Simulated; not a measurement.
# F8Na2Au2Ag, r2SCAN: a self-consistent calculation at fixed positions

Program: an electronic-structure code (development build), plane waves with its own PAW datasets. The cell is a crystal's, with a point defect. It was generated, and needn't be a real material.

## Input

Lengths are in Å, energies in eV and positions fractional. Keys for the starting density, mixing and convergence are left out.

```yaml
crystal:
  lattice:
    - [0.151783, 6.137907, 0.052675]
    - [5.929755, 0.151783, 0.082505]
    - [2.964043, 3.095859, -5.535785]
  atoms:
    - { symbol: F, position: [0.801994, 0.307531, 0.738184] }
    - { symbol: F, position: [0.321048, 0.45641, 0.723636] }
    - { symbol: F, position: [0.449495, 0.950958, 0.743749] }
    - { symbol: F, position: [0.963801, 0.806927, 0.728738] }
    - { symbol: F, position: [0.695757, 0.5531, 0.265287] }
    - { symbol: F, position: [0.19248, 0.692319, 0.254439] }
    - { symbol: F, position: [0.043833, 0.187169, 0.280849] }
    - { symbol: F, position: [0.543463, 0.040127, 0.265273] }
    - { symbol: Na, position: [0.258648, 0.272683, 0.486992] }
    - { symbol: Na, position: [0.739885, 0.747213, 0.508949] }
    - { symbol: Au, position: [0.48796, 0.008344, 0.011705] }
    - { symbol: Au, position: [0.992131, 0.508841, 0.006011] }
    - { symbol: Ag, position: [0.484972, 0.569639, 0.020685] }
kpoints:
  mp_grid: { grid: [4, 4, 3], shift: [0.0, 0.0, 0.0] }
magnetization:
  spin_polarized: false
scf:
  occupations: { method: tetrahedron }
  lower_state_search: "off"
hamiltonian:
  pseudopotentials: { kind: paw }
  xc: r2scan
total_charge: -2
basis:
  ecutwfc: 500
```

## Result

- Free energy: -43372.5340 eV per cell, -3336.3488 eV per atom (its zero depends on the PAW datasets)
- Valence electrons: 133
- k-points at the start of the run: 26
- Spin: not polarised

Electrons near each atom are the smooth valence density's integral over a sphere (radii in Å: F 0.96, Na 1.40, Au 1.40, Ag 1.40). The spheres may overlap, only waves up to 11 Å⁻¹ are summed, and the values aren't ionic charges.

| Atom | Electrons |
|---|---|
| F 1 | 6.70 |
| F 2 | 6.69 |
| F 3 | 6.72 |
| F 4 | 6.72 |
| F 5 | 6.74 |
| F 6 | 6.75 |
| F 7 | 6.69 |
| F 8 | 6.73 |
| Na 9 | 8.24 |
| Na 10 | 8.21 |
| Au 11 | 17.96 |
| Au 12 | 17.90 |
| Ag 13 | 18.05 |

Long-wave Fourier components of the smooth valence density, as its integral over the cell times exp(-iG·r), in electrons:

| h k l | d, Å | Re | Im |
|---|---|---|---|
| 0 0 1 | 5.601 | 27.6 | -4.07 |
| 1 0 0 | 5.416 | -17.7 | -2.21 |
| 1 0 1 | 5.342 | -17.1 | 0.24 |
| 0 1 0 | 5.295 | -15.8 | 7.82 |
| 0 1 1 | 5.178 | -12.9 | 8.65 |
| 1 1 1 | 4.370 | -11.1 | -4.72 |
| 1 -1 0 | 4.157 | -10.7 | 4.74 |
| 1 1 0 | 3.499 | -25.4 | -4.58 |
| 1 1 2 | 3.394 | -24.6 | -5.58 |
| 1 -1 1 | 3.351 | -26.6 | 1.96 |
| 1 -1 -1 | 3.326 | -29.6 | 2.97 |
| 1 0 -1 | 3.213 | -12.0 | -3.05 |
| 0 1 -1 | 3.198 | -10.8 | 5.37 |
| 1 0 2 | 3.166 | -12.3 | 3.09 |

This state isn't known to be the ground state.
